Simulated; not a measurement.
# MnO2H2, PBEsol: a self-consistent calculation at fixed positions

Program: an electronic-structure code (development build), plane waves with its own PAW datasets. The cell is a known structure type with other elements put in, at an estimated volume. It was generated, and needn't be a real material.

## Input

Lengths are in Å, energies in eV and positions fractional. Keys for the starting density, mixing and convergence are left out.

```yaml
crystal:
  lattice:
    - [1.5537246, 2.69113981, 0.0]
    - [-3.10745826, 0.0, 0.0]
    - [0.0, 0.0, 4.706091]
  atoms:
    - { symbol: Mn, position: [0.0, 0.0, 0.0] }
    - { symbol: O, position: [0.66667, 0.33334, 0.2203] }
    - { symbol: O, position: [0.33333, 0.66666, 0.7797] }
    - { symbol: H, position: [0.66667, 0.33334, 0.413] }
    - { symbol: H, position: [0.33333, 0.66666, 0.587] }
kpoints:
  mp_grid: { grid: [7, 7, 4], shift: [0.0, 0.0, 0.5] }
magnetization:
  spin_polarized: false
scf:
  occupations: { method: fermi_dirac }
  lower_state_search: "off"
hamiltonian:
  pseudopotentials: { kind: paw }
  xc: pbesol
basis:
  ecutwfc: 420
```

## Result

- Free energy: -5020.2686 eV per cell, -1004.0537 eV per atom (its zero depends on the PAW datasets)
- Energy extrapolated to zero smearing: -5020.1799 eV per cell
- Valence electrons: 29
- k-points at the start of the run: 24
- Spin: not polarised

Electrons near each atom are the smooth valence density's integral over a sphere (radii in Å: Mn 1.40, O 0.95, H 0.66). The spheres may overlap, only waves up to 11 Å⁻¹ are summed, and the values aren't ionic charges.

| Atom | Electrons |
|---|---|
| Mn 1 | 14.83 |
| O 2 | 5.90 |
| O 3 | 5.90 |
| H 4 | 1.23 |
| H 5 | 1.23 |

Long-wave Fourier components of the smooth valence density, as its integral over the cell times exp(-iG·r), in electrons:

| h k l | d, Å | Re | Im |
|---|---|---|---|
| 0 0 1 | 4.706 | 13.4 | 0.00 |
| 0 1 0 | 2.691 | 5.16 | 0.00 |
| 1 0 0 | 2.691 | 5.16 | 0.00 |
| 1 -1 0 | 2.691 | 5.16 | 0.00 |
| 0 0 2 | 2.353 | 2.09 | 0.00 |
| 0 1 1 | 2.336 | 1.84 | 0.00 |
| 0 1 -1 | 2.336 | 14.9 | 0.00 |
| 1 0 1 | 2.336 | 14.9 | 0.00 |
| 1 0 -1 | 2.336 | 1.84 | 0.00 |
| 1 -1 1 | 2.336 | 1.84 | 0.00 |
| 1 -1 -1 | 2.336 | 14.9 | 0.00 |
| 0 1 2 | 1.771 | 7.76 | 0.00 |
| 0 1 -2 | 1.771 | 9.83 | 0.00 |
| 1 0 2 | 1.771 | 9.83 | 0.00 |

This state isn't known to be the ground state.
